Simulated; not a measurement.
# SnAg2Li, a composed functional: a self-consistent calculation at fixed positions

Program: an electronic-structure code (development build), plane waves with its own PAW datasets. The cell is a known structure type with other elements put in, then strained and with its atoms displaced. It was generated, and needn't be a real material.

## Input

Lengths are in Å, energies in eV and positions fractional. Keys for the starting density, mixing and convergence are left out.

```yaml
crystal:
  lattice:
    - [0.023849, 3.32063, 3.243818]
    - [3.342579, -0.013978, 3.281645]
    - [3.338768, 3.354645, -0.010167]
  atoms:
    - { symbol: Sn, position: [0.979232, 0.01469, 0.015761] }
    - { symbol: Ag, position: [0.262592, 0.275815, 0.211103] }
    - { symbol: Ag, position: [0.752013, 0.769383, 0.775414] }
    - { symbol: Li, position: [0.475482, 0.475745, 0.504718] }
kpoints:
  mp_grid: { grid: [5, 5, 5], shift: [0.0, 0.5, 0.5] }
magnetization:
  spin_polarized: false
scf:
  occupations: { method: fermi_dirac }
  lower_state_search: "off"
hamiltonian:
  pseudopotentials: { kind: paw }
  xc: { exchange: rpbe, correlation: lda }
basis:
  ecutwfc: 420
```

## Result

- Free energy: -21601.6028 eV per cell, -5400.4007 eV per atom (its zero depends on the PAW datasets)
- Energy extrapolated to zero smearing: -21601.5867 eV per cell
- Valence electrons: 55
- k-points at the start of the run: 63
- Spin: not polarised

Electrons near each atom are the smooth valence density's integral over a sphere (radii in Å: Sn 1.40, Ag 1.40, Li 1.40). The spheres may overlap, only waves up to 11 Å⁻¹ are summed, and the values aren't ionic charges.

| Atom | Electrons |
|---|---|
| Sn 1 | 12.36 |
| Ag 2 | 18.15 |
| Ag 3 | 18.14 |
| Li 4 | 2.70 |

Long-wave Fourier components of the smooth valence density, as the integral over the cell of the density times exp(-iG·r), in electrons:

| h k l | d, Å | Re | Im |
|---|---|---|---|
| 0 1 0 | 3.848 | 7.12 | -1.16 |
| 0 0 1 | 3.841 | 13.6 | -0.65 |
| 1 1 1 | 3.825 | 3.46 | -0.56 |
| 1 0 0 | 3.789 | 6.62 | 0.98 |
| 1 0 1 | 3.344 | -16.0 | 0.63 |
| 0 1 1 | 3.329 | -15.9 | 1.21 |
| 1 1 0 | 3.268 | -15.7 | 5.96 |
| 1 1 2 | 2.366 | 27.0 | -2.61 |
| 0 1 -1 | 2.354 | 27.5 | -3.32 |
| 1 -1 0 | 2.352 | 28.1 | 3.35 |
| 1 2 1 | 2.342 | 27.0 | -6.00 |
| 1 0 -1 | 2.322 | 27.1 | -0.01 |
| 2 1 1 | 2.320 | 27.3 | -2.70 |
| 1 0 2 | 2.022 | -2.36 | -0.73 |

This state isn't known to be the ground state.
